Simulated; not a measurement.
# Co2La2Ge2, PBEsol: a self-consistent calculation at fixed positions

Program: an electronic-structure code (development build), plane waves with its own PAW datasets. The cell matches entry 1528194 of the Crystallography Open Database, at 1.039 times its volume per atom.

## Input

Lengths are in Å, energies in eV and positions fractional. Keys for the starting density, mixing and convergence are left out.

```yaml
crystal:
  lattice:
    - [4.24741149, 0.0, 0.0]
    - [0.0, 4.24741149, 0.0]
    - [0.0, 0.0, 7.1175031]
  atoms:
    - { symbol: Co, position: [0.0, 0.0, 0.0] }
    - { symbol: Co, position: [0.5, 0.5, 0.0] }
    - { symbol: La, position: [0.0, 0.5, 0.33] }
    - { symbol: La, position: [0.5, 0.0, 0.67] }
    - { symbol: Ge, position: [0.0, 0.5, 0.83] }
    - { symbol: Ge, position: [0.5, 0.0, 0.17] }
kpoints:
  mp_grid: { grid: [4, 4, 3], shift: [0.0, 0.0, 0.0] }
magnetization:
  spin_polarized: false
scf:
  occupations: { method: gaussian, width: 0.0468 }
  lower_state_search: "off"
hamiltonian:
  pseudopotentials: { kind: paw }
  xc: pbesol
basis:
  ecutwfc: 420
```

## Result

- Free energy: -31018.8083 eV per cell, -5169.8014 eV per atom (its zero depends on the PAW datasets)
- Energy extrapolated to zero smearing: -31018.8001 eV per cell
- Valence electrons: 84
- k-points at the start of the run: 12
- Spin: not polarised

Electrons near each atom are the smooth valence density's integral over a sphere (radii in Å: Co 1.39, La 1.40, Ge 1.40). The spheres may overlap, only waves up to 11 Å⁻¹ are summed, and the values aren't ionic charges.

| Atom | Electrons |
|---|---|
| Co 1 | 16.77 |
| Co 2 | 16.77 |
| La 3 | 8.23 |
| La 4 | 8.23 |
| Ge 5 | 13.22 |
| Ge 6 | 13.22 |

Long-wave Fourier components of the smooth valence density, as its integral over the cell times exp(-iG·r), in electrons:

| h k l | d, Å | Re | Im |
|---|---|---|---|
| 0 0 1 | 7.117 | 36.0 | 0.00 |
| 0 1 1 | 3.647 | 0.00 | -9.44 |
| 0 1 -1 | 3.647 | 0.00 | 9.44 |
| 1 0 1 | 3.647 | 0.00 | 9.44 |
| 1 0 -1 | 3.647 | 0.00 | -9.44 |
| 0 0 2 | 3.559 | 10.0 | 0.00 |
| 1 1 0 | 3.003 | -2.05 | 0.00 |
| 1 -1 0 | 3.003 | -2.05 | 0.00 |
| 1 1 1 | 2.767 | 18.6 | 0.00 |
| 1 1 -1 | 2.767 | 18.6 | 0.00 |
| 1 -1 1 | 2.767 | 18.6 | 0.00 |
| 1 -1 -1 | 2.767 | 18.6 | 0.00 |
| 0 1 2 | 2.728 | 0.00 | -20.9 |
| 0 1 -2 | 2.728 | 0.00 | 20.9 |

This state isn't known to be the ground state.
